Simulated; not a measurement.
# Gd2Se2, PBE +U: a self-consistent calculation at fixed positions

Program: an electronic-structure code (development build), plane waves with its own PAW datasets. The cell matches entry 9008640 of the Crystallography Open Database, at 0.992 times its volume per atom.

## Input

Lengths are in Å, energies in eV and positions fractional. Keys for the starting density, mixing and convergence are left out.

```yaml
crystal:
  lattice:
    - [0.0, 5.75553716, 5.75553716]
    - [2.87776858, 0.0, 2.87776858]
    - [2.87776858, 2.87776858, 0.0]
  atoms:
    - { symbol: Gd, position: [0.0, 0.0, 0.0] }
    - { symbol: Gd, position: [0.5, 0.0, 0.0] }
    - { symbol: Se, position: [0.25, 0.5, 0.5] }
    - { symbol: Se, position: [0.75, 0.5, 0.5] }
kpoints:
  mp_grid: { grid: [3, 5, 5], shift: [0.5, 0.0, 0.0] }
magnetization:
  spin_polarized: true
scf:
  occupations: { method: fermi_dirac }
hamiltonian:
  pseudopotentials: { kind: paw }
  xc: pbe
  hubbard:
    projectors: all-electron-ortho-atomic
    sites: [{ species: Gd, l: f, u_eff: 6.54 }]
basis:
  ecutwfc: 420
```

## Result

- Free energy: -29609.3708 eV per cell, -7402.3427 eV per atom (its zero depends on the PAW datasets)
- Energy extrapolated to zero smearing: -29609.3413 eV per cell
- Valence electrons: 68
- k-points at the start of the run: 38 (the crystal's symmetry wasn't imposed)
- Spin: collinear
- Total spin moment of the cell: about 0.0 μB

Electrons near each atom are the smooth valence density's integral over a sphere (radii in Å: Gd 1.40, Se 1.40). The spheres may overlap, only waves up to 11 Å⁻¹ are summed, and the values aren't ionic charges. The spin moments are the program's own, from other spheres that don't overlap.

| Atom | Electrons | Spin moment, μB |
|---|---|---|
| Gd 1 | 15.72 | -7.11 |
| Gd 2 | 15.72 | 7.11 |
| Se 3 | 15.25 | 0.00 |
| Se 4 | 15.25 | 0.00 |

Long-wave Fourier components of the smooth valence density, as its integral over the cell times exp(-iG·r), in electrons:

| h k l | d, Å | Re | Im |
|---|---|---|---|
| 2 1 1 | 3.323 | -0.70 | 0.00 |
| 0 0 1 | 3.323 | -0.70 | 0.00 |
| 0 1 0 | 3.323 | -0.70 | 0.00 |
| 2 0 0 | 3.323 | -0.71 | 0.00 |
| 0 1 1 | 2.878 | 41.2 | 0.00 |
| 2 0 1 | 2.878 | 41.2 | 0.00 |
| 2 1 0 | 2.878 | 41.2 | 0.00 |
| 2 1 2 | 2.035 | 29.1 | 0.00 |
| 2 2 1 | 2.035 | 29.1 | 0.00 |
| 2 -1 0 | 2.035 | 29.1 | 0.00 |
| 4 1 1 | 2.035 | 29.1 | 0.00 |
| 0 1 -1 | 2.035 | 29.1 | 0.00 |
| 2 0 -1 | 2.035 | 29.1 | 0.00 |
| 4 2 1 | 1.735 | -3.20 | 0.00 |

This state isn't known to be the ground state.
